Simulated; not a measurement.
# Ag2Cd4C2S8, r2SCAN: a self-consistent calculation at fixed positions

Program: an electronic-structure code (development build), plane waves with its own PAW datasets. The cell is a known structure type with other elements put in, then strained and with its atoms displaced. It was generated, and needn't be a real material.

## Input

Lengths are in Å, energies in eV and positions fractional. Keys for the starting density, mixing and convergence are left out.

```yaml
crystal:
  lattice:
    - [7.7377, 0.05973, -0.180578]
    - [0.050923, 6.927839, 0.003866]
    - [-0.146455, 0.003678, 6.54559]
  atoms:
    - { symbol: Ag, position: [0.011369, 0.40885, 0.528053] }
    - { symbol: Ag, position: [0.489295, 0.630316, 0.014666] }
    - { symbol: Cd, position: [0.219893, 0.849214, 0.534988] }
    - { symbol: Cd, position: [0.232693, 0.148315, 0.025306] }
    - { symbol: Cd, position: [0.775979, 0.787218, 0.52841] }
    - { symbol: Cd, position: [0.775024, 0.158498, 0.003336] }
    - { symbol: C, position: [0.473002, 0.332497, 0.520678] }
    - { symbol: C, position: [0.009239, 0.693977, 0.997328] }
    - { symbol: S, position: [0.265764, 0.171458, 0.395795] }
    - { symbol: S, position: [0.241676, 0.82116, 0.894377] }
    - { symbol: S, position: [0.727145, 0.184745, 0.337973] }
    - { symbol: S, position: [0.763865, 0.871558, 0.943891] }
    - { symbol: S, position: [0.011054, 0.685897, 0.316597] }
    - { symbol: S, position: [0.502114, 0.346292, 0.866807] }
    - { symbol: S, position: [0.482453, 0.654886, 0.397509] }
    - { symbol: S, position: [0.978823, 0.395674, 0.914405] }
kpoints:
  mp_grid: { grid: [3, 3, 3], shift: [0.5, 0.5, 0.5] }
magnetization:
  spin_polarized: false
scf:
  occupations: { method: fermi_dirac }
  lower_state_search: "off"
hamiltonian:
  pseudopotentials: { kind: paw }
  xc: r2scan
basis:
  ecutwfc: 500
```

## Result

- Free energy: -56023.3503 eV per cell, -3501.4594 eV per atom (its zero depends on the PAW datasets)
- Energy extrapolated to zero smearing: -56023.2370 eV per cell
- Valence electrons: 174
- k-points at the start of the run: 14
- Spin: not polarised

Electrons near each atom are the smooth valence density's integral over a sphere (radii in Å: Ag 1.40, Cd 1.40, C 1.06, S 1.32). The spheres may overlap, only waves up to 11 Å⁻¹ are summed, and the values aren't ionic charges.

| Atom | Electrons |
|---|---|
| Ag 1 | 18.03 |
| Ag 2 | 18.25 |
| Cd 3 | 18.92 |
| Cd 4 | 18.74 |
| Cd 5 | 18.63 |
| Cd 6 | 19.40 |
| C 7 | 3.09 |
| C 8 | 3.26 |
| S 9 | 5.37 |
| S 10 | 5.45 |
| S 11 | 5.26 |
| S 12 | 5.59 |
| S 13 | 5.49 |
| S 14 | 5.38 |
| S 15 | 5.22 |
| S 16 | 5.34 |

Long-wave Fourier components of the smooth valence density, as its integral over the cell times exp(-iG·r), in electrons:

| h k l | d, Å | Re | Im |
|---|---|---|---|
| 1 0 0 | 7.731 | 10.8 | -3.39 |
| 0 1 0 | 6.927 | 4.52 | 6.74 |
| 0 0 1 | 6.540 | 4.29 | 1.91 |
| 1 1 0 | 5.198 | 2.47 | -14.5 |
| 1 -1 0 | 5.121 | 2.86 | 6.51 |
| 1 0 -1 | 5.110 | -23.3 | -0.22 |
| 1 0 1 | 4.884 | -23.2 | 6.58 |
| 0 1 1 | 4.760 | 3.35 | -30.5 |
| 0 1 -1 | 4.752 | 12.9 | -27.2 |
| 1 1 -1 | 4.129 | 24.6 | -3.88 |
| 1 -1 -1 | 4.095 | 11.5 | 18.8 |
| 1 1 1 | 4.012 | 24.5 | -4.97 |
| 1 -1 1 | 3.972 | 13.9 | 11.4 |
| 2 0 0 | 3.865 | -24.5 | 2.19 |

This state isn't known to be the ground state.
